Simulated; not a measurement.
# Pa2O4, r2SCAN: a self-consistent calculation at fixed positions

Program: an electronic-structure code (development build), plane waves with its own PAW datasets. The cell is strained, with displaced atoms. It was generated, and needn't be a real material.

## Input

Lengths are in Å, energies in eV and positions fractional. Keys for the starting density, mixing and convergence are left out.

```yaml
crystal:
  lattice:
    - [-2.79987, 5.583269, 2.770931]
    - [2.746242, -0.012862, 2.743026]
    - [2.761042, 2.786051, -0.027661]
  atoms:
    - { symbol: Pa, position: [0.997251, 0.024552, 0.987887] }
    - { symbol: Pa, position: [0.494823, 0.511097, 0.011241] }
    - { symbol: O, position: [0.109516, 0.349414, 0.267412] }
    - { symbol: O, position: [0.602887, 0.885887, 0.226909] }
    - { symbol: O, position: [0.384328, 0.146787, 0.731647] }
    - { symbol: O, position: [0.876749, 0.654703, 0.699418] }
kpoints:
  mp_grid: { grid: [3, 5, 6], shift: [0.5, 0.0, 0.5] }
magnetization:
  spin_polarized: false
scf:
  occupations: { method: fermi_dirac }
  lower_state_search: "off"
hamiltonian:
  pseudopotentials: { kind: paw }
  xc: r2scan
basis:
  ecutwfc: 500
```

## Result

- Free energy: -29601.6390 eV per cell, -4933.6065 eV per atom (its zero depends on the PAW datasets)
- Energy extrapolated to zero smearing: -29601.5407 eV per cell
- Valence electrons: 50
- k-points at the start of the run: 45
- Spin: not polarised

Electrons near each atom are the smooth valence density's integral over a sphere (radii in Å: Pa 1.40, O 0.95). The spheres may overlap, only waves up to 11 Å⁻¹ are summed, and the values aren't ionic charges.

| Atom | Electrons |
|---|---|
| Pa 1 | 9.69 |
| Pa 2 | 9.71 |
| O 3 | 5.77 |
| O 4 | 5.77 |
| O 5 | 5.76 |
| O 6 | 5.75 |

Long-wave Fourier components of the smooth valence density, as the integral over the cell of the density times exp(-iG·r), in electrons:

| h k l | d, Å | Re | Im |
|---|---|---|---|
| 1 0 0 | 6.438 | -0.33 | -0.14 |
| 1 0 1 | 3.367 | -1.85 | 0.62 |
| 0 1 0 | 3.329 | 0.96 | -1.07 |
| 0 1 1 | 3.320 | 0.68 | -0.06 |
| 0 0 1 | 3.220 | 8.73 | -0.16 |
| 2 0 0 | 3.219 | 13.5 | 0.77 |
| 1 -1 0 | 3.197 | 10.9 | 1.41 |
| 1 1 1 | 3.177 | 8.83 | -1.00 |
| 2 0 1 | 2.792 | -8.46 | -2.98 |
| 1 -1 -1 | 2.767 | -9.06 | 1.41 |
| 1 1 0 | 2.764 | -8.76 | -0.44 |
| 1 0 -1 | 2.557 | -1.19 | -0.34 |
| 2 -1 0 | 2.551 | 1.39 | -0.08 |
| 2 1 1 | 2.535 | 1.11 | 0.59 |

This state isn't known to be the ground state.
